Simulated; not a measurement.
# Te2Ni6O12, r2SCAN: a self-consistent calculation at fixed positions

Program: an electronic-structure code (development build), plane waves with its own PAW datasets. The cell is strained, with displaced atoms. It was generated, and needn't be a real material.

## Input

Lengths are in Å, energies in eV and positions fractional. Keys for the starting density, mixing and convergence are left out.

```yaml
crystal:
  lattice:
    - [5.049367, 2.9178, -4.551031]
    - [-2.51801, 4.353346, -0.007578]
    - [2.516153, 1.44218, 4.530791]
  atoms:
    - { symbol: Te, position: [0.296704, 0.001401, 0.378522] }
    - { symbol: Te, position: [0.793695, 0.504627, 0.901641] }
    - { symbol: Ni, position: [0.511131, 0.024053, 0.038841] }
    - { symbol: Ni, position: [0.979534, 0.481525, 0.528775] }
    - { symbol: Ni, position: [0.29224, 0.533684, 0.92939] }
    - { symbol: Ni, position: [0.793687, 0.964019, 0.437706] }
    - { symbol: Ni, position: [0.468382, 0.487811, 0.494432] }
    - { symbol: Ni, position: [0.978671, 0.982607, 0.016207] }
    - { symbol: O, position: [0.020666, 0.354794, 0.886356] }
    - { symbol: O, position: [0.54358, 0.826122, 0.387381] }
    - { symbol: O, position: [0.391333, 0.273455, 0.232079] }
    - { symbol: O, position: [0.874211, 0.8292, 0.716573] }
    - { symbol: O, position: [0.218966, 0.829015, 0.10331] }
    - { symbol: O, position: [0.752103, 0.35901, 0.587533] }
    - { symbol: O, position: [0.058618, 0.130025, 0.356794] }
    - { symbol: O, position: [0.553872, 0.607318, 0.921055] }
    - { symbol: O, position: [0.243321, 0.685218, 0.558527] }
    - { symbol: O, position: [0.742204, 0.149358, 0.081295] }
    - { symbol: O, position: [0.381542, 0.208905, 0.710627] }
    - { symbol: O, position: [0.861292, 0.662255, 0.229079] }
kpoints:
  mp_grid: { grid: [3, 4, 4], shift: [0.0, 0.0, 0.5] }
magnetization:
  spin_polarized: false
scf:
  occupations: { method: fermi_dirac }
  lower_state_search: "off"
hamiltonian:
  pseudopotentials: { kind: paw }
  xc: r2scan
basis:
  ecutwfc: 500
```

## Result

- Free energy: -55864.7770 eV per cell, -2793.2389 eV per atom (its zero depends on the PAW datasets)
- Energy extrapolated to zero smearing: -55864.4608 eV per cell
- Valence electrons: 212
- k-points at the start of the run: 24
- Spin: not polarised

Electrons near each atom are the smooth valence density's integral over a sphere (radii in Å: Te 1.40, Ni 1.38, O 0.95). The spheres may overlap, only waves up to 11 Å⁻¹ are summed, and the values aren't ionic charges.

| Atom | Electrons |
|---|---|
| Te 1 | 15.94 |
| Te 2 | 15.50 |
| Ni 3 | 18.11 |
| Ni 4 | 18.06 |
| Ni 5 | 17.79 |
| Ni 6 | 18.31 |
| Ni 7 | 18.31 |
| Ni 8 | 18.22 |
| O 9 | 5.82 |
| O 10 | 5.76 |
| O 11 | 5.99 |
| O 12 | 5.85 |
| O 13 | 5.96 |
| O 14 | 5.86 |
| O 15 | 5.81 |
| O 16 | 5.79 |
| O 17 | 5.76 |
| O 18 | 5.76 |
| O 19 | 5.67 |
| O 20 | 5.77 |

Long-wave Fourier components of the smooth valence density, as its integral over the cell times exp(-iG·r), in electrons:

| h k l | d, Å | Re | Im |
|---|---|---|---|
| 1 0 0 | 7.365 | 0.27 | 4.02 |
| 0 0 1 | 5.356 | 0.17 | -6.88 |
| 0 1 0 | 5.029 | -0.99 | 3.39 |
| 1 0 -1 | 4.537 | 2.92 | -10.3 |
| 1 1 0 | 4.154 | 2.19 | 11.3 |
| 1 -1 0 | 4.153 | 3.57 | 4.59 |
| 1 0 1 | 4.152 | -5.17 | 3.20 |
| 2 0 0 | 3.683 | 11.1 | 44.3 |
| 0 1 -1 | 3.672 | 11.7 | 38.6 |
| 0 1 1 | 3.660 | 14.7 | -38.0 |
| 1 1 -1 | 3.374 | 7.77 | 1.49 |
| 1 -1 -1 | 3.364 | -1.80 | 1.57 |
| 1 -1 1 | 3.205 | -8.06 | -3.80 |
| 1 1 1 | 3.198 | 4.65 | 5.99 |

This state isn't known to be the ground state.
